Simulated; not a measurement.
# Ca2Ni2Al2H2, r2SCAN: a self-consistent calculation at fixed positions

Program: an electronic-structure code (development build), plane waves with its own PAW datasets. The cell is a known structure type with other elements put in, then strained and with its atoms displaced. It was generated, and needn't be a real material.

## Input

Lengths are in Å, energies in eV and positions fractional. Keys for the starting density, mixing and convergence are left out.

```yaml
crystal:
  lattice:
    - [3.971297, -0.000717, -8.6e-05]
    - [-0.000717, 3.97076, 0.000772]
    - [-0.000167, 0.001498, 7.701505]
  atoms:
    - { symbol: Ca, position: [0.291805, 0.228484, 0.154346] }
    - { symbol: Ca, position: [0.728118, 0.70133, 0.840036] }
    - { symbol: Ni, position: [0.832587, 0.298028, 0.476102] }
    - { symbol: Ni, position: [0.284331, 0.732543, 0.496899] }
    - { symbol: Al, position: [0.273954, 0.243121, 0.681612] }
    - { symbol: Al, position: [0.760952, 0.718954, 0.361228] }
    - { symbol: H, position: [0.741851, 0.225059, 0.020103] }
    - { symbol: H, position: [0.220596, 0.733329, 0.021751] }
kpoints:
  mp_grid: { grid: [5, 5, 3], shift: [0.0, 0.0, 0.0] }
magnetization:
  spin_polarized: false
scf:
  occupations: { method: tetrahedron }
  lower_state_search: "off"
hamiltonian:
  pseudopotentials: { kind: paw }
  xc: r2scan
basis:
  ecutwfc: 500
```

## Result

- Free energy: -16448.0198 eV per cell, -2056.0025 eV per atom (its zero depends on the PAW datasets)
- Valence electrons: 64
- k-points at the start of the run: 38
- Spin: not polarised

Electrons near each atom are the smooth valence density's integral over a sphere (radii in Å: Ca 1.40, Ni 1.38, Al 1.40, H 0.66). The spheres may overlap, only waves up to 11 Å⁻¹ are summed, and the values aren't ionic charges.

| Atom | Electrons |
|---|---|
| Ca 1 | 8.51 |
| Ca 2 | 8.47 |
| Ni 3 | 17.94 |
| Ni 4 | 17.88 |
| Al 5 | 2.21 |
| Al 6 | 3.06 |
| H 7 | 0.67 |
| H 8 | 0.66 |

Long-wave Fourier components of the smooth valence density, as its integral over the cell times exp(-iG·r), in electrons:

| h k l | d, Å | Re | Im |
|---|---|---|---|
| 0 0 1 | 7.702 | -25.0 | -2.65 |
| 1 0 0 | 3.971 | 1.59 | -1.50 |
| 0 1 0 | 3.971 | -7.56 | 0.28 |
| 0 0 2 | 3.851 | 25.0 | 4.72 |
| 0 1 1 | 3.530 | -5.10 | -2.75 |
| 1 0 -1 | 3.530 | 1.95 | 2.00 |
| 1 0 1 | 3.530 | -12.6 | 0.80 |
| 0 1 -1 | 3.529 | 16.3 | 0.17 |
| 1 -1 0 | 2.808 | -16.2 | 3.94 |
| 1 1 0 | 2.807 | 12.8 | -12.4 |
| 0 1 2 | 2.765 | -11.4 | -2.38 |
| 1 0 -2 | 2.765 | 17.2 | -4.53 |
| 1 0 2 | 2.764 | -8.52 | 0.36 |
| 0 1 -2 | 2.764 | 1.95 | 4.40 |

This state isn't known to be the ground state.
